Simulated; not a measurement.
# Ag4Cr4Se8, PBE: a self-consistent calculation at fixed positions

Program: an electronic-structure code (development build), plane waves with its own PAW datasets. The cell is strained, with displaced atoms. It was generated, and needn't be a real material.

## Input

Lengths are in Å, energies in eV and positions fractional. Keys for the starting density, mixing and convergence are left out.

```yaml
crystal:
  lattice:
    - [5.394475, 3.053616, -0.121143]
    - [-3.682335, 6.256222, -0.046147]
    - [-0.136141, 4.041607, 7.049392]
  atoms:
    - { symbol: Ag, position: [0.354985, 0.508202, 0.480901] }
    - { symbol: Ag, position: [0.367639, 0.99184, 0.466626] }
    - { symbol: Ag, position: [0.777146, 0.264116, 0.475207] }
    - { symbol: Ag, position: [0.870301, 0.791117, 0.444817] }
    - { symbol: Cr, position: [0.062983, 0.02497, 0.993163] }
    - { symbol: Cr, position: [0.977807, 0.526589, 0.983303] }
    - { symbol: Cr, position: [0.521565, 0.702051, 0.030344] }
    - { symbol: Cr, position: [0.495076, 0.26154, 0.0094] }
    - { symbol: Se, position: [0.20816, 0.349624, 0.808004] }
    - { symbol: Se, position: [0.222224, 0.789187, 0.804884] }
    - { symbol: Se, position: [0.699658, 0.122805, 0.803516] }
    - { symbol: Se, position: [0.749749, 0.622464, 0.807619] }
    - { symbol: Se, position: [0.251886, 0.359845, 0.175583] }
    - { symbol: Se, position: [0.286709, 0.898492, 0.171538] }
    - { symbol: Se, position: [0.778296, 0.143429, 0.205497] }
    - { symbol: Se, position: [0.800024, 0.612612, 0.197095] }
kpoints:
  mp_grid: { grid: [3, 3, 3], shift: [0.5, 0.0, 0.5] }
magnetization:
  spin_polarized: false
scf:
  occupations: { method: fermi_dirac }
  lower_state_search: "off"
hamiltonian:
  pseudopotentials: { kind: paw }
  xc: pbe
basis:
  ecutwfc: 420
```

## Result

- Free energy: -87623.7197 eV per cell, -5476.4825 eV per atom (its zero depends on the PAW datasets)
- Energy extrapolated to zero smearing: -87623.4239 eV per cell
- Valence electrons: 260
- k-points at the start of the run: 14
- Spin: not polarised

Electrons near each atom are the smooth valence density's integral over a sphere (radii in Å: Ag 1.40, Cr 1.40, Se 1.40). The spheres may overlap, only waves up to 11 Å⁻¹ are summed, and the values aren't ionic charges.

| Atom | Electrons |
|---|---|
| Ag 1 | 17.99 |
| Ag 2 | 17.99 |
| Ag 3 | 18.15 |
| Ag 4 | 17.98 |
| Cr 5 | 13.61 |
| Cr 6 | 14.32 |
| Cr 7 | 13.43 |
| Cr 8 | 13.70 |
| Se 9 | 15.33 |
| Se 10 | 15.26 |
| Se 11 | 15.10 |
| Se 12 | 15.36 |
| Se 13 | 15.27 |
| Se 14 | 15.30 |
| Se 15 | 15.13 |
| Se 16 | 15.33 |

Long-wave Fourier components of the smooth valence density, as its integral over the cell times exp(-iG·r), in electrons:

| h k l | d, Å | Re | Im |
|---|---|---|---|
| 0 0 1 | 7.108 | 25.8 | -14.5 |
| 0 1 0 | 6.499 | -6.37 | -1.40 |
| 0 1 1 | 6.431 | -10.6 | -8.83 |
| 1 0 0 | 6.011 | -3.05 | 0.81 |
| 1 0 1 | 5.269 | 11.9 | -6.90 |
| 1 -1 0 | 4.712 | -7.64 | -12.8 |
| 1 1 1 | 4.626 | -18.8 | -12.7 |
| 1 -1 -1 | 4.189 | 12.6 | 0.74 |
| 1 1 0 | 4.164 | 0.67 | 5.20 |
| 1 0 -1 | 4.120 | 3.53 | -10.1 |
| 0 1 -1 | 3.992 | -6.02 | 5.42 |
| 0 1 2 | 3.945 | -5.75 | 0.37 |
| 1 -1 1 | 3.710 | 2.88 | -9.32 |
| 1 1 2 | 3.643 | -2.21 | -3.22 |

This state isn't known to be the ground state.
